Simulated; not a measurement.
# RuF6I, PBE with spin-orbit coupling: a self-consistent calculation at fixed positions

Program: an electronic-structure code (development build), plane waves with its own PAW datasets. The cell is a known structure type with other elements put in, then strained and with its atoms displaced. It was generated, and needn't be a real material.

## Input

Lengths are in Å, energies in eV and positions fractional. Keys for the starting density, mixing and convergence are left out.

```yaml
crystal:
  lattice:
    - [2.642531, 4.619479, -0.009866]
    - [-2.656501, 4.627545, 0.033606]
    - [-2.69258, 1.558044, 4.939243]
  atoms:
    - { symbol: Ru, position: [0.5146, 0.016078, 0.509263], spin: 2, spin_axis: [-0.46127, 0.26691, 0.84616] }
    - { symbol: F, position: [0.26672, 0.843801, 0.769728] }
    - { symbol: F, position: [0.878982, 0.485027, 0.775248] }
    - { symbol: F, position: [0.618601, 0.155435, 0.76042] }
    - { symbol: F, position: [0.763159, 0.160571, 0.222546] }
    - { symbol: F, position: [0.08916, 0.531496, 0.219042] }
    - { symbol: F, position: [0.394499, 0.878721, 0.221527] }
    - { symbol: I, position: [0.028878, 0.9772, 0.034319] }
kpoints:
  mp_grid: { grid: [4, 5, 4], shift: [0.5, 0.5, 0.5] }
magnetization:
  noncollinear: true
  spin_orbit: true
scf:
  occupations: { method: fermi_dirac }
hamiltonian:
  pseudopotentials: { kind: paw_fr }
  xc: pbe
basis:
  ecutwfc: 420
```

## Result

- Free energy: -18237.1871 eV per cell, -2279.6484 eV per atom (its zero depends on the PAW datasets)
- Energy extrapolated to zero smearing: -18237.1209 eV per cell
- Valence electrons: 75
- k-points at the start of the run: 80
- Spin: spinor wavefunctions
- Total spin moment of the cell: about (-0.3, 1.0, 0.6) μB

Electrons near each atom are the smooth valence density's integral over a sphere (radii in Å: Ru 1.40, F 0.96, I 1.40). The spheres may overlap, only waves up to 11 Å⁻¹ are summed, and the values aren't ionic charges. The spin moments are the program's own, under a smooth weight round each atom that overlaps its neighbours', so an atom can show some of a neighbour's spin and they needn't add up to the total.

| Atom | Electrons | Spin moment (x, y, z), μB |
|---|---|---|
| Ru 1 | 14.76 | -0.21, 0.61, 0.40 |
| F 2 | 6.67 | -0.01, 0.04, 0.03 |
| F 3 | 6.70 | -0.01, 0.04, 0.03 |
| F 4 | 6.68 | -0.01, 0.05, 0.03 |
| F 5 | 6.73 | -0.01, 0.05, 0.03 |
| F 6 | 6.73 | -0.01, 0.05, 0.04 |
| F 7 | 6.73 | -0.01, 0.04, 0.02 |
| I 8 | 15.46 | 0.00, 0.07, 0.04 |

Long-wave Fourier components of the smooth valence density, as its integral over the cell times exp(-iG·r), in electrons:

| h k l | d, Å | Re | Im |
|---|---|---|---|
| 0 0 1 | 4.913 | 5.69 | -1.72 |
| 0 1 1 | 4.415 | 1.06 | 0.46 |
| 1 1 0 | 4.405 | 2.22 | 0.33 |
| 1 0 0 | 4.369 | 0.23 | 0.27 |
| 1 1 1 | 3.926 | 25.8 | -4.89 |
| 1 0 -1 | 3.918 | 26.9 | 1.51 |
| 0 1 0 | 3.875 | 25.4 | 0.18 |
| 0 1 2 | 2.901 | 15.9 | -5.21 |
| 1 1 -1 | 2.874 | 15.6 | -1.40 |
| 1 0 1 | 2.857 | 15.6 | -6.47 |
| 1 2 1 | 2.668 | 1.92 | -2.69 |
| 2 1 0 | 2.661 | 3.89 | -2.17 |
| 1 -1 -1 | 2.649 | 1.58 | -0.55 |
| 1 0 -2 | 2.494 | 0.82 | 0.62 |

This state isn't known to be the ground state.
